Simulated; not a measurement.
# N8C4Si2, r2SCAN: a self-consistent calculation at fixed positions

Program: an electronic-structure code (development build), plane waves with its own PAW datasets. The cell matches entry 1526364 of the Crystallography Open Database, at 0.965 times its volume per atom.

## Input

Lengths are in Å, energies in eV and positions fractional. Keys for the starting density, mixing and convergence are left out.

```yaml
crystal:
  lattice:
    - [6.11602697, 0.0, 0.0]
    - [0.0, 6.11602697, 0.0]
    - [0.0, 0.0, 6.11602697]
  atoms:
    - { symbol: "N", position: [0.103, 0.103, 0.103] }
    - { symbol: "N", position: [0.897, 0.603, 0.603] }
    - { symbol: "N", position: [0.397, 0.397, 0.103] }
    - { symbol: "N", position: [0.603, 0.897, 0.603] }
    - { symbol: "N", position: [0.103, 0.397, 0.397] }
    - { symbol: "N", position: [0.897, 0.897, 0.897] }
    - { symbol: "N", position: [0.397, 0.103, 0.397] }
    - { symbol: "N", position: [0.603, 0.603, 0.897] }
    - { symbol: C, position: [0.0, 0.0, 0.0] }
    - { symbol: C, position: [0.0, 0.5, 0.5] }
    - { symbol: C, position: [0.5, 0.5, 0.0] }
    - { symbol: C, position: [0.5, 0.0, 0.5] }
    - { symbol: Si, position: [0.25, 0.25, 0.25] }
    - { symbol: Si, position: [0.75, 0.75, 0.75] }
kpoints:
  mp_grid: { grid: [3, 3, 3], shift: [0.5, 0.5, 0.5] }
magnetization:
  spin_polarized: false
scf:
  occupations: { method: fermi_dirac, width: 0.0379 }
  lower_state_search: "off"
hamiltonian:
  pseudopotentials: { kind: paw }
  xc: r2scan
basis:
  ecutwfc: 500
```

## Result

- Free energy: -5357.4864 eV per cell, -382.6776 eV per atom (its zero depends on the PAW datasets)
- Energy extrapolated to zero smearing: -5357.4864 eV per cell
- Valence electrons: 64
- k-points at the start of the run: 4
- Spin: not polarised

Electrons near each atom are the smooth valence density's integral over a sphere (radii in Å: N 1.02, C 1.06, Si 1.40). The spheres may overlap, only waves up to 11 Å⁻¹ are summed, and the values aren't ionic charges.

| Atom | Electrons |
|---|---|
| N 1 | 5.98 |
| N 2 | 5.98 |
| N 3 | 5.98 |
| N 4 | 5.98 |
| N 5 | 5.98 |
| N 6 | 5.98 |
| N 7 | 5.98 |
| N 8 | 5.98 |
| C 9 | 6.29 |
| C 10 | 6.29 |
| C 11 | 6.29 |
| C 12 | 6.29 |
| Si 13 | 7.88 |
| Si 14 | 7.88 |

Long-wave Fourier components of the smooth valence density, as its integral over the cell times exp(-iG·r), in electrons:

| h k l | d, Å | Re | Im |
|---|---|---|---|
| 0 1 1 | 4.325 | -16.4 | 0.00 |
| 0 1 -1 | 4.325 | 16.4 | 0.00 |
| 1 0 1 | 4.325 | -16.4 | 0.00 |
| 1 0 -1 | 4.325 | 16.4 | 0.00 |
| 1 1 0 | 4.325 | -16.4 | 0.00 |
| 1 -1 0 | 4.325 | 16.4 | 0.00 |
| 1 1 1 | 3.531 | 25.9 | 0.00 |
| 1 1 -1 | 3.531 | 25.9 | 0.00 |
| 1 -1 1 | 3.531 | 25.9 | 0.00 |
| 1 -1 -1 | 3.531 | 25.9 | 0.00 |
| 0 0 2 | 3.058 | 14.5 | 0.00 |
| 0 2 0 | 3.058 | 14.5 | 0.00 |
| 2 0 0 | 3.058 | 14.5 | 0.00 |
| 1 1 2 | 2.497 | -1.43 | 0.00 |

This state isn't known to be the ground state.
